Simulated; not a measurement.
# Pd4Li2Cl10, PBE: a self-consistent calculation at fixed positions

Program: an electronic-structure code (development build), plane waves with its own PAW datasets. The cell is a known structure type with other elements put in, then strained and with its atoms displaced. It was generated, and needn't be a real material.

## Input

Lengths are in Å, energies in eV and positions fractional. Keys for the starting density, mixing and convergence are left out.

```yaml
crystal:
  lattice:
    - [7.394822, 0.298434, -0.29425]
    - [0.296722, 6.640672, -0.143396]
    - [-0.407767, -0.207692, 8.082427]
  atoms:
    - { symbol: Pd, position: [0.503772, 0.999168, 0.180924] }
    - { symbol: Pd, position: [0.026168, 0.497447, 0.469155] }
    - { symbol: Pd, position: [0.542855, 0.032704, 0.701145] }
    - { symbol: Pd, position: [0.920142, 0.527598, 0.915144] }
    - { symbol: Li, position: [0.355837, 0.557486, 0.886521] }
    - { symbol: Li, position: [0.116447, 0.05145, 0.814143] }
    - { symbol: Cl, position: [0.494679, 0.497555, 0.427407] }
    - { symbol: Cl, position: [0.994136, 0.956701, 0.15889] }
    - { symbol: Cl, position: [0.157105, 0.722173, 0.713131] }
    - { symbol: Cl, position: [0.871154, 0.231763, 0.69857] }
    - { symbol: Cl, position: [0.69054, 0.725996, 0.44949] }
    - { symbol: Cl, position: [0.323127, 0.190442, 0.449409] }
    - { symbol: Cl, position: [0.159682, 0.659662, 0.180848] }
    - { symbol: Cl, position: [0.820612, 0.262981, 0.203005] }
    - { symbol: Cl, position: [0.35641, 0.238387, 0.93562] }
    - { symbol: Cl, position: [0.602035, 0.74446, 0.947919] }
kpoints:
  mp_grid: { grid: [3, 3, 3], shift: [0.0, 0.5, 0.0] }
magnetization:
  spin_polarized: false
scf:
  occupations: { method: fermi_dirac }
  lower_state_search: "off"
hamiltonian:
  pseudopotentials: { kind: paw }
  xc: pbe
basis:
  ecutwfc: 420
```

## Result

- Free energy: -39100.0215 eV per cell, -2443.7513 eV per atom (its zero depends on the PAW datasets)
- Energy extrapolated to zero smearing: -39099.7093 eV per cell
- Valence electrons: 148
- k-points at the start of the run: 14
- Spin: not polarised

Electrons near each atom are the smooth valence density's integral over a sphere (radii in Å: Pd 1.40, Li 1.40, Cl 1.28). The spheres may overlap, only waves up to 11 Å⁻¹ are summed, and the values aren't ionic charges.

| Atom | Electrons |
|---|---|
| Pd 1 | 16.82 |
| Pd 2 | 16.81 |
| Pd 3 | 16.83 |
| Pd 4 | 16.84 |
| Li 5 | 3.10 |
| Li 6 | 2.86 |
| Cl 7 | 6.10 |
| Cl 8 | 6.12 |
| Cl 9 | 6.22 |
| Cl 10 | 6.16 |
| Cl 11 | 6.10 |
| Cl 12 | 6.08 |
| Cl 13 | 6.13 |
| Cl 14 | 6.07 |
| Cl 15 | 6.22 |
| Cl 16 | 6.17 |

Long-wave Fourier components of the smooth valence density, as its integral over the cell times exp(-iG·r), in electrons:

| h k l | d, Å | Re | Im |
|---|---|---|---|
| 0 0 1 | 8.055 | 1.66 | 3.19 |
| 1 0 0 | 7.351 | -1.45 | 5.03 |
| 0 1 0 | 6.619 | -2.87 | 0.19 |
| 1 0 -1 | 5.682 | 2.24 | 1.87 |
| 0 1 -1 | 5.222 | 6.29 | 8.73 |
| 1 0 1 | 5.208 | -4.03 | 6.78 |
| 1 1 0 | 5.131 | -46.9 | 4.65 |
| 0 1 1 | 5.012 | 10.8 | 2.14 |
| 1 -1 0 | 4.731 | -45.5 | -3.45 |
| 1 1 -1 | 4.523 | 2.29 | 0.43 |
| 1 1 1 | 4.155 | 1.93 | -10.6 |
| 1 -1 -1 | 4.126 | -2.91 | -0.78 |
| 1 -1 1 | 4.033 | 1.63 | -12.8 |
| 0 0 2 | 4.027 | -1.47 | 2.51 |

This state isn't known to be the ground state.
